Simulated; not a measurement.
# S4Ni4Mn2, HSE06: a self-consistent calculation at fixed positions

Program: an electronic-structure code (development build), plane waves with its own PAW datasets. The cell is a known structure type with other elements put in, at an estimated volume. It was generated, and needn't be a real material.

## Input

Lengths are in Å, energies in eV and positions fractional. Keys for the starting density, mixing and convergence are left out.

```yaml
crystal:
  lattice:
    - [0.0, 0.0, 5.345902]
    - [5.858638, 0.0, 0.0]
    - [2.929319, 5.56712, -2.672951]
  atoms:
    - { symbol: S, position: [0.8948, 0.2984, 0.7896] }
    - { symbol: S, position: [0.1052, 0.7016, 0.2104] }
    - { symbol: S, position: [0.6052, 0.088, 0.2104] }
    - { symbol: S, position: [0.3948, 0.912, 0.7896] }
    - { symbol: Ni, position: [0.1451, 0.1845, 0.2902] }
    - { symbol: Ni, position: [0.8549, 0.8155, 0.7098] }
    - { symbol: Ni, position: [0.3549, 0.4747, 0.7098] }
    - { symbol: Ni, position: [0.6451, 0.5253, 0.2902] }
    - { symbol: Mn, position: [0.25, 0.0, 0.0] }
    - { symbol: Mn, position: [0.75, 0.0, 0.0] }
kpoints:
  mp_grid: { grid: [2, 2, 2], shift: [0, 0, 0] }
magnetization:
  spin_polarized: false
scf:
  occupations: { method: fermi_dirac }
hamiltonian:
  pseudopotentials: { kind: paw }
  xc: hse06
basis:
  ecutwfc: 420
```

## Result

The hybrid ran on the mesh above. Its free energy and density were then corrected to a 4×4×3 mesh, by adding the change that a PBE run showed between the two meshes.

- Free energy: -34749.0727 eV per cell, -3474.9073 eV per atom (its zero depends on the PAW datasets)
- Valence electrons: 126
- k-points at the start of the run: 5
- Spin: not polarised

Electrons near each atom are the smooth valence density's integral over a sphere (radii in Å: S 1.32, Ni 1.38, Mn 1.40). The spheres may overlap, only waves up to 11 Å⁻¹ are summed, and the values aren't ionic charges.

| Atom | Electrons |
|---|---|
| S 1 | 5.52 |
| S 2 | 5.52 |
| S 3 | 5.52 |
| S 4 | 5.52 |
| Ni 5 | 17.08 |
| Ni 6 | 17.08 |
| Ni 7 | 17.08 |
| Ni 8 | 17.08 |
| Mn 9 | 15.66 |
| Mn 10 | 15.66 |

Long-wave Fourier components of the smooth valence density, as its integral over the cell times exp(-iG·r), in electrons:

| h k l | d, Å | Re | Im |
|---|---|---|---|
| 0 0 1 | 5.567 | 14.8 | 0.00 |
| 0 1 0 | 5.185 | 12.1 | 0.00 |
| 0 1 1 | 5.185 | 12.1 | 0.00 |
| 1 1 -1 | 3.221 | 37.5 | 0.00 |
| 1 -1 0 | 3.221 | 37.5 | 0.00 |
| 1 1 1 | 3.221 | -37.5 | 0.00 |
| 1 -1 -2 | 3.221 | -37.5 | 0.00 |
| 0 1 2 | 3.135 | 44.3 | 0.00 |
| 0 1 -1 | 3.135 | 44.3 | 0.00 |
| 0 2 1 | 2.929 | -16.1 | 0.00 |
| 0 0 2 | 2.784 | -34.2 | 0.00 |
| 2 0 -1 | 2.673 | 40.3 | 0.00 |
| 0 2 0 | 2.592 | 24.3 | 0.00 |
| 0 2 2 | 2.592 | 24.3 | 0.00 |

This state isn't known to be the ground state.
